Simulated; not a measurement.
# Cl8Pd2Ag4, revPBE: a self-consistent calculation at fixed positions

Program: an electronic-structure code (development build), plane waves with its own PAW datasets. The cell is strained, with displaced atoms. It was generated, and needn't be a real material.

## Input

Lengths are in Å, energies in eV and positions fractional. Keys for the starting density, mixing and convergence are left out.

```yaml
crystal:
  lattice:
    - [5.09213, 4.055398, 0.00428]
    - [5.08404, -4.045261, 0.04445]
    - [-0.039021, 0.040304, -8.13643]
  atoms:
    - { symbol: Cl, position: [0.756976, 0.748381, 0.993218] }
    - { symbol: Cl, position: [0.742303, 0.743129, 0.50678] }
    - { symbol: Cl, position: [0.206482, 0.232941, 0.988588] }
    - { symbol: Cl, position: [0.28371, 0.291496, 0.491032] }
    - { symbol: Pd, position: [0.017956, 0.949184, 0.99925] }
    - { symbol: Pd, position: [0.48879, 0.508834, 0.492271] }
    - { symbol: Ag, position: [0.967578, 0.543147, 0.756136] }
    - { symbol: Ag, position: [0.514148, 0.974414, 0.262537] }
    - { symbol: Ag, position: [0.022225, 0.492018, 0.232266] }
    - { symbol: Ag, position: [0.465793, 0.035167, 0.765448] }
    - { symbol: Cl, position: [0.789567, 0.186095, 0.789592] }
    - { symbol: Cl, position: [0.679821, 0.293248, 0.306634] }
    - { symbol: Cl, position: [0.186963, 0.795349, 0.195411] }
    - { symbol: Cl, position: [0.28604, 0.717905, 0.704769] }
kpoints:
  mp_grid: { grid: [3, 3, 3], shift: [0.0, 0.5, 0.5] }
magnetization:
  spin_polarized: false
scf:
  occupations: { method: fermi_dirac, width: 0.0299 }
  lower_state_search: "off"
hamiltonian:
  pseudopotentials: { kind: paw }
  xc: revpbe
total_charge: -2
basis:
  ecutwfc: 420
```

## Result

- Free energy: -52989.3997 eV per cell, -3784.9571 eV per atom (its zero depends on the PAW datasets)
- Energy extrapolated to zero smearing: -52989.3714 eV per cell
- Valence electrons: 170
- k-points at the start of the run: 14
- Spin: not polarised

Electrons near each atom are the smooth valence density's integral over a sphere (radii in Å: Cl 1.28, Pd 1.40, Ag 1.40). The spheres may overlap, only waves up to 11 Å⁻¹ are summed, and the values aren't ionic charges.

| Atom | Electrons |
|---|---|
| Cl 1 | 6.33 |
| Cl 2 | 6.27 |
| Cl 3 | 6.30 |
| Cl 4 | 6.42 |
| Pd 5 | 17.63 |
| Pd 6 | 17.63 |
| Ag 7 | 17.94 |
| Ag 8 | 17.91 |
| Ag 9 | 17.94 |
| Ag 10 | 17.96 |
| Cl 11 | 6.27 |
| Cl 12 | 6.37 |
| Cl 13 | 6.55 |
| Cl 14 | 6.30 |

Long-wave Fourier components of the smooth valence density, as its integral over the cell times exp(-iG·r), in electrons:

| h k l | d, Å | Re | Im |
|---|---|---|---|
| 0 0 1 | 8.136 | 2.74 | 0.33 |
| 1 0 0 | 6.344 | 0.12 | -3.76 |
| 0 1 0 | 6.331 | -0.76 | 9.22 |
| 1 1 0 | 5.088 | -33.5 | 7.28 |
| 0 1 -1 | 5.030 | 31.2 | 2.01 |
| 1 0 1 | 5.007 | 36.4 | -0.22 |
| 1 0 -1 | 4.998 | 38.9 | -3.30 |
| 0 1 1 | 4.964 | 31.8 | 6.31 |
| 1 1 -1 | 4.333 | -3.39 | 0.56 |
| 1 1 1 | 4.295 | -3.15 | -1.35 |
| 0 0 2 | 4.068 | -27.6 | 5.62 |
| 1 -1 0 | 4.050 | -25.9 | -11.2 |
| 1 -1 1 | 3.640 | 6.07 | -6.51 |
| 1 -1 -1 | 3.611 | -12.2 | -8.61 |

This state isn't known to be the ground state.
